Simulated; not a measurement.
# Nd2Lu2As6, r2SCAN: a self-consistent calculation at fixed positions

Program: an electronic-structure code (development build), plane waves with its own PAW datasets. The cell is a known structure type with other elements put in, then strained and with its atoms displaced. It was generated, and needn't be a real material.

## Input

Lengths are in Å, energies in eV and positions fractional. Keys for the starting density, mixing and convergence are left out.

```yaml
crystal:
  lattice:
    - [3.85262, -0.000657, 0.000471]
    - [1.92738, -6.269724, 0.000563]
    - [-0.001162, 0.000496, -9.510123]
  atoms:
    - { symbol: Nd, position: [0.784982, 0.519415, 0.756742], spin: 3.0 }
    - { symbol: Nd, position: [0.206041, 0.534077, 0.248907], spin: -3.0 }
    - { symbol: Lu, position: [0.983265, 0.987079, 0.987475], spin: 0.0 }
    - { symbol: Lu, position: [0.97162, 0.005206, 0.503087], spin: 0.0 }
    - { symbol: As, position: [0.345417, 0.276901, 0.94202], spin: 0.0 }
    - { symbol: As, position: [0.646115, 0.68676, 0.444592], spin: 0.0 }
    - { symbol: As, position: [0.640742, 0.713182, 0.063699], spin: 0.0 }
    - { symbol: As, position: [0.383617, 0.275486, 0.563999], spin: 0.0 }
    - { symbol: As, position: [0.147732, 0.810061, 0.75335], spin: 0.0 }
    - { symbol: As, position: [0.88845, 0.18072, 0.250473], spin: 0.0 }
kpoints:
  mp_grid: { grid: [5, 3, 2], shift: [0.5, 0.5, 0.5] }
magnetization:
  spin_polarized: true
scf:
  occupations: { method: fermi_dirac }
hamiltonian:
  pseudopotentials: { kind: paw }
  xc: r2scan
basis:
  ecutwfc: 500
```

## Result

- Free energy: -73372.7070 eV per cell, -7337.2707 eV per atom (its zero depends on the PAW datasets)
- Energy extrapolated to zero smearing: -73372.5816 eV per cell
- Valence electrons: 168
- k-points at the start of the run: 15
- Spin: collinear
- Total spin moment of the cell: about -0.2 μB

Electrons near each atom are the smooth valence density's integral over a sphere (radii in Å: Nd 1.40, Lu 1.40, As 1.40). The spheres may overlap, only waves up to 11 Å⁻¹ are summed, and the values aren't ionic charges. The spin moments are the program's own, from other spheres that don't overlap.

| Atom | Electrons | Spin moment, μB |
|---|---|---|
| Nd 1 | 11.65 | 2.92 |
| Nd 2 | 11.60 | -2.98 |
| Lu 3 | 23.19 | 0.00 |
| Lu 4 | 23.12 | 0.00 |
| As 5 | 14.12 | -0.04 |
| As 6 | 14.14 | 0.00 |
| As 7 | 14.25 | 0.01 |
| As 8 | 14.15 | -0.02 |
| As 9 | 14.43 | -0.08 |
| As 10 | 14.09 | 0.05 |

Long-wave Fourier components of the smooth valence density, as its integral over the cell times exp(-iG·r), in electrons:

| h k l | d, Å | Re | Im |
|---|---|---|---|
| 0 0 1 | 9.510 | 0.77 | 2.58 |
| 0 1 0 | 6.269 | 20.4 | 4.24 |
| 0 1 -1 | 5.235 | 5.74 | 0.50 |
| 0 1 1 | 5.234 | -3.12 | 5.61 |
| 0 0 2 | 4.755 | 33.3 | 2.14 |
| 0 1 -2 | 3.789 | 37.8 | -3.57 |
| 0 1 2 | 3.788 | 37.6 | -1.64 |
| 1 1 0 | 3.683 | 28.8 | 3.50 |
| 1 0 0 | 3.682 | 28.3 | 4.63 |
| 1 1 -1 | 3.435 | 3.10 | 0.35 |
| 1 1 1 | 3.434 | -9.14 | -0.18 |
| 1 0 -1 | 3.434 | -11.5 | -2.57 |
| 1 0 1 | 3.434 | 15.3 | -4.17 |
| 0 0 3 | 3.170 | -2.43 | 5.48 |

This state isn't known to be the ground state. An open f shell has many self-consistent states, and a run often ends in a higher one.
